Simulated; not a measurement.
# Cu6O4Ca2, PBE +U: a self-consistent calculation at fixed positions

Program: an electronic-structure code (development build), plane waves with its own PAW datasets. The cell is a known structure type with other elements put in, at an estimated volume. It was generated, and needn't be a real material.

## Input

Lengths are in Å, energies in eV and positions fractional. Keys for the starting density, mixing and convergence are left out.

```yaml
crystal:
  lattice:
    - [0.0, 0.0, 5.50846841]
    - [5.77934437, 0.0, 0.0]
    - [2.88967268, 4.81047762, -2.75423421]
  atoms:
    - { symbol: Cu, position: [0.5, 0.0, 0.5] }
    - { symbol: Cu, position: [0.0, 0.0, 0.5] }
    - { symbol: Cu, position: [0.0, 0.5, 0.5] }
    - { symbol: Cu, position: [0.5, 0.5, 0.5] }
    - { symbol: O, position: [0.0945, 0.2323, 0.189] }
    - { symbol: O, position: [0.9055, 0.7677, 0.811] }
    - { symbol: O, position: [0.4055, 0.4213, 0.811] }
    - { symbol: O, position: [0.5945, 0.5787, 0.189] }
    - { symbol: Cu, position: [0.0, 0.0, 0.0] }
    - { symbol: Cu, position: [0.5, 0.0, 0.0] }
    - { symbol: Ca, position: [0.25, 0.5, 0.0] }
    - { symbol: Ca, position: [0.75, 0.5, 0.0] }
kpoints:
  mp_grid: { grid: [4, 4, 4], shift: [0.0, 0.0, 0.0] }
magnetization:
  spin_polarized: true
scf:
  occupations: { method: fermi_dirac }
hamiltonian:
  pseudopotentials: { kind: paw }
  xc: pbe
  hubbard: { projectors: atomic, sites: [{ species: Cu, l: d, u_eff: 6.78 }] }
basis:
  ecutwfc: 420
```

## Result

- Free energy: -45645.2761 eV per cell, -3803.7730 eV per atom (its zero depends on the PAW datasets)
- Energy extrapolated to zero smearing: -45645.2085 eV per cell
- Valence electrons: 158
- k-points at the start of the run: 18
- Spin: collinear, with every site's spin moment under 0.01 μB

Electrons near each atom are the smooth valence density's integral over a sphere (radii in Å: Cu 1.40, O 0.95, Ca 1.40). The spheres may overlap, only waves up to 11 Å⁻¹ are summed, and the values aren't ionic charges.

| Atom | Electrons |
|---|---|
| Cu 1 | 18.43 |
| Cu 2 | 18.43 |
| Cu 3 | 18.43 |
| Cu 4 | 18.43 |
| O 5 | 5.77 |
| O 6 | 5.77 |
| O 7 | 5.77 |
| O 8 | 5.77 |
| Cu 9 | 18.42 |
| Cu 10 | 18.42 |
| Ca 11 | 10.03 |
| Ca 12 | 10.03 |

Long-wave Fourier components of the smooth valence density, as its integral over the cell times exp(-iG·r), in electrons:

| h k l | d, Å | Re | Im |
|---|---|---|---|
| 0 1 0 | 4.954 | 10.0 | 0.00 |
| 0 1 1 | 4.954 | 10.0 | 0.00 |
| 0 0 1 | 4.811 | -10.3 | 0.00 |
| 1 1 1 | 3.070 | -14.9 | 0.00 |
| 1 -1 0 | 3.070 | 14.9 | 0.00 |
| 1 1 -1 | 3.070 | 14.9 | 0.00 |
| 1 -1 -2 | 3.070 | -14.9 | 0.00 |
| 0 2 1 | 2.890 | -27.2 | 0.00 |
| 0 1 2 | 2.804 | 18.9 | 0.00 |
| 0 1 -1 | 2.804 | 18.9 | 0.00 |
| 2 0 -1 | 2.754 | -21.8 | 0.00 |
| 0 2 0 | 2.477 | 85.8 | 0.00 |
| 0 2 2 | 2.477 | 85.8 | 0.00 |
| 1 2 1 | 2.473 | 7.17 | 0.00 |

This state isn't known to be the ground state.
